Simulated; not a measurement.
# LuB2Co3, PBE +U: a self-consistent calculation at fixed positions

Program: an electronic-structure code (development build), plane waves with its own PAW datasets. The cell matches entry 1510620 of the Crystallography Open Database, at 1.045 times its volume per atom.

## Input

Lengths are in Å, energies in eV and positions fractional. Keys for the starting density, mixing and convergence are left out.

```yaml
crystal:
  lattice:
    - [5.032718, 0.0, 0.0]
    - [-2.516359, 4.358461, 0.0]
    - [0.0, 0.0, 3.080117]
  atoms:
    - { symbol: Lu, position: [0.0, 0.0, 0.0] }
    - { symbol: B, position: [0.3333, 0.6667, 0.0] }
    - { symbol: B, position: [0.6666, 0.3333, 0.0] }
    - { symbol: Co, position: [0.5, 0.0, 0.5] }
    - { symbol: Co, position: [0.5, 0.5, 0.5] }
    - { symbol: Co, position: [0.0, 0.5, 0.5] }
kpoints:
  mp_grid: { grid: [4, 4, 6], shift: [0.0, 0.0, 0.5] }
magnetization:
  spin_polarized: false
scf:
  occupations: { method: gaussian, width: 0.0859 }
  lower_state_search: "off"
hamiltonian:
  pseudopotentials: { kind: paw }
  xc: pbe
  hubbard: { projectors: atomic, sites: [{ species: Co, l: d, u_eff: 1.41 }] }
basis:
  ecutwfc: 420
```

## Result

- Free energy: -30422.9083 eV per cell, -5070.4847 eV per atom (its zero depends on the PAW datasets)
- Energy extrapolated to zero smearing: -30422.9021 eV per cell
- Valence electrons: 82
- k-points at the start of the run: 21
- Spin: not polarised

Electrons near each atom are the smooth valence density's integral over a sphere (radii in Å: Lu 1.40, B 1.15, Co 1.39). The spheres may overlap, only waves up to 11 Å⁻¹ are summed, and the values aren't ionic charges.

| Atom | Electrons |
|---|---|
| Lu 1 | 22.90 |
| B 2 | 2.88 |
| B 3 | 2.88 |
| Co 4 | 17.25 |
| Co 5 | 17.25 |
| Co 6 | 17.25 |

Eigenvalues of the Hubbard occupation matrices (for one spin):

- Co 4 3d: 0.77 0.78 0.84 0.90 0.92
- Co 5 3d: 0.77 0.78 0.84 0.90 0.92
- Co 6 3d: 0.77 0.78 0.84 0.90 0.92

Long-wave Fourier components of the smooth valence density, as its integral over the cell times exp(-iG·r), in electrons:

| h k l | d, Å | Re | Im |
|---|---|---|---|
| 1 0 0 | 4.359 | 3.77 | 0.00 |
| 1 -1 0 | 4.359 | 3.77 | 0.00 |
| 0 1 0 | 4.359 | 3.77 | 0.00 |
| 0 0 1 | 3.080 | -18.2 | 0.00 |
| 2 -1 0 | 2.516 | 5.73 | 0.00 |
| 1 1 0 | 2.516 | 5.73 | 0.00 |
| 1 -2 0 | 2.516 | 5.73 | 0.00 |
| 1 0 1 | 2.515 | 25.7 | 0.00 |
| 1 0 -1 | 2.515 | 25.7 | 0.00 |
| 1 -1 1 | 2.515 | 25.7 | 0.00 |
| 1 -1 -1 | 2.515 | 25.7 | 0.00 |
| 0 1 1 | 2.515 | 25.7 | 0.00 |
| 0 1 -1 | 2.515 | 25.7 | 0.00 |
| 2 0 0 | 2.179 | 43.6 | 0.00 |

This state isn't known to be the ground state.
